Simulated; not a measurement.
# O4Li2Fe2, PBE +U with spin-orbit coupling: a self-consistent calculation at fixed positions

Program: an electronic-structure code (development build), plane waves with its own PAW datasets. The cell is a known structure type with other elements put in, at an estimated volume. It was generated, and needn't be a real material.

## Input

Lengths are in Å, energies in eV and positions fractional. Keys for the starting density, mixing and convergence are left out.

```yaml
crystal:
  lattice:
    - [1.463738, 2.535268, 0.0]
    - [4.391212, -2.535268, 0.0]
    - [0.0, -1.690175, 4.85427]
  atoms:
    - { symbol: O, position: [0.3624, 0.8792, 0.7248] }
    - { symbol: O, position: [0.8624, 0.3792, 0.7248] }
    - { symbol: O, position: [0.1376, 0.6208, 0.2752] }
    - { symbol: O, position: [0.6376, 0.1208, 0.2752] }
    - { symbol: Li, position: [0.0, 0.0, 0.0] }
    - { symbol: Li, position: [0.5, 0.5, 0.0] }
    - { symbol: Fe, position: [0.25, 0.25, 0.5], spin: 4, spin_axis: [0.0, -0.32882, 0.94439] }
    - { symbol: Fe, position: [0.75, 0.75, 0.5], spin: -4, spin_axis: [0.0, -0.32882, 0.94439] }
kpoints:
  mp_grid: { grid: [6, 4, 4], shift: [0.5, 0.0, 0.5] }
magnetization:
  noncollinear: true
  spin_orbit: true
scf:
  occupations: { method: fermi_dirac, width: 0.0386 }
hamiltonian:
  pseudopotentials: { kind: paw_fr }
  xc: pbe
  hubbard:
    sites: [{ species: Fe, l: d, u_eff: 6.5 }]
    projectors: all-electron-ortho-atomic
basis:
  ecutwfc: 420
```

## Result

- Free energy: -11637.9116 eV per cell, -1454.7389 eV per atom (its zero depends on the PAW datasets)
- Energy extrapolated to zero smearing: -11637.9116 eV per cell
- Valence electrons: 62
- k-points at the start of the run: 48
- Spin: spinor wavefunctions
- Total spin moment of the cell: about (0.0, 0.0, 0.0) μB

Electrons near each atom are the smooth valence density's integral over a sphere (radii in Å: O 0.95, Li 1.40, Fe 1.40). The spheres may overlap, only waves up to 11 Å⁻¹ are summed, and the values aren't ionic charges. The spin moments are the program's own, under a smooth weight round each atom that overlaps its neighbours', so an atom can show some of a neighbour's spin and they needn't add up to the total.

| Atom | Electrons | Spin moment (x, y, z), μB |
|---|---|---|
| O 1 | 5.77 | 0.00, 0.08, -0.22 |
| O 2 | 5.77 | 0.00, -0.08, 0.22 |
| O 3 | 5.77 | 0.00, 0.08, -0.22 |
| O 4 | 5.77 | 0.00, -0.08, 0.22 |
| Li 5 | 3.23 | 0.00, 0.00, 0.00 |
| Li 6 | 3.23 | 0.00, 0.00, 0.00 |
| Fe 7 | 15.96 | 0.06, -1.44, 3.78 |
| Fe 8 | 15.96 | -0.06, 1.44, -3.78 |

Eigenvalues of the Hubbard occupation matrices (spin and orbital together):

- Fe 7 3d: 0.07 0.07 0.08 0.27 0.29 0.99 0.99 1.00 1.00 1.00
- Fe 8 3d: 0.07 0.07 0.08 0.27 0.29 0.99 0.99 1.00 1.00 1.00

Long-wave Fourier components of the smooth valence density, as its integral over the cell times exp(-iG·r), in electrons:

| h k l | d, Å | Re | Im |
|---|---|---|---|
| 0 0 1 | 4.854 | -25.8 | 0.00 |
| 1 1 0 | 2.498 | -15.7 | 0.00 |
| 0 2 0 | 2.498 | -15.7 | 0.00 |
| 1 -1 -1 | 2.498 | -15.7 | 0.00 |
| 0 0 2 | 2.427 | 8.35 | 0.00 |
| 1 -1 0 | 2.394 | 7.58 | 0.00 |
| 1 1 -1 | 2.394 | 7.58 | 0.00 |
| 0 2 1 | 2.394 | 7.58 | 0.00 |
| 1 1 1 | 2.080 | 32.9 | 0.00 |
| 0 2 -1 | 2.080 | 32.9 | 0.00 |
| 1 -1 -2 | 2.080 | 32.9 | 0.00 |
| 1 -1 1 | 1.912 | -10.0 | 0.00 |
| 1 1 -2 | 1.912 | -10.0 | 0.00 |
| 0 2 2 | 1.912 | -10.0 | 0.00 |

This state isn't known to be the ground state.
